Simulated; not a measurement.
# SbNiTbBr4In2, r2SCAN: a self-consistent calculation at fixed positions

Program: an electronic-structure code (development build), plane waves with its own PAW datasets. The cell is a stack of two films. It was generated, and needn't be a real material.

## Input

Lengths are in Å, energies in eV and positions fractional. Keys for the starting density, mixing and convergence are left out.

```yaml
crystal:
  lattice:
    - [5.139283, -0.054709, 0.110097]
    - [0.0719, -6.354596, 0.004401]
    - [0.173998, -0.005293, 7.328829]
  atoms:
    - { symbol: Sb, position: [0.782811, 0.764158, 0.126773] }
    - { symbol: Ni, position: [0.285921, 0.995926, 0.126082] }
    - { symbol: Tb, position: [0.789209, 0.251874, 0.135054] }
    - { symbol: Br, position: [0.339268, 0.559218, 0.425319] }
    - { symbol: Br, position: [0.351026, 0.068716, 0.429203] }
    - { symbol: In, position: [0.853132, 0.826085, 0.638233] }
    - { symbol: In, position: [0.333276, 0.322334, 0.85497] }
    - { symbol: Br, position: [0.852884, 0.311432, 0.639715] }
    - { symbol: Br, position: [0.357908, 0.822708, 0.851754] }
kpoints:
  mp_grid: { grid: [4, 3, 3], shift: [0.0, 0.5, 0.0] }
magnetization:
  spin_polarized: false
scf:
  occupations: { method: fermi_dirac }
  lower_state_search: standard
hamiltonian:
  pseudopotentials: { kind: paw }
  xc: r2scan
basis:
  ecutwfc: 500
```

## Result

- Free energy: -44694.4989 eV per cell, -4966.0554 eV per atom (its zero depends on the PAW datasets)
- Energy extrapolated to zero smearing: -44694.3766 eV per cell
- Valence electrons: 106
- k-points at the start of the run: 19
- Spin: not polarised

Electrons near each atom are the smooth valence density's integral over a sphere (radii in Å: Sb 1.40, Ni 1.38, Tb 1.40, Br 1.40, In 1.40). The spheres may overlap, only waves up to 11 Å⁻¹ are summed, and the values aren't ionic charges.

| Atom | Electrons |
|---|---|
| Sb 1 | 13.00 |
| Ni 2 | 17.63 |
| Tb 3 | 16.71 |
| Br 4 | 6.07 |
| Br 5 | 6.18 |
| In 6 | 11.28 |
| In 7 | 11.29 |
| Br 8 | 6.07 |
| Br 9 | 6.18 |

Long-wave Fourier components of the smooth valence density, as its integral over the cell times exp(-iG·r), in electrons:

| h k l | d, Å | Re | Im |
|---|---|---|---|
| 0 0 1 | 7.323 | 21.0 | -12.5 |
| 0 1 0 | 6.354 | 18.2 | -3.53 |
| 1 0 0 | 5.134 | -2.27 | 1.85 |
| 0 1 1 | 4.801 | 6.43 | -18.5 |
| 0 1 -1 | 4.798 | 11.1 | 4.48 |
| 1 0 1 | 4.296 | 0.85 | -0.31 |
| 1 0 -1 | 4.118 | -8.57 | -2.43 |
| 1 1 0 | 4.037 | -5.48 | -6.19 |
| 1 -1 0 | 3.951 | 3.68 | -12.9 |
| 0 0 2 | 3.662 | -2.55 | -32.3 |
| 1 1 1 | 3.590 | -17.8 | -15.5 |
| 1 -1 1 | 3.528 | -12.2 | 3.95 |
| 1 1 -1 | 3.483 | 15.4 | -6.88 |
| 1 -1 -1 | 3.429 | 4.42 | -20.6 |

This state isn't known to be the ground state.
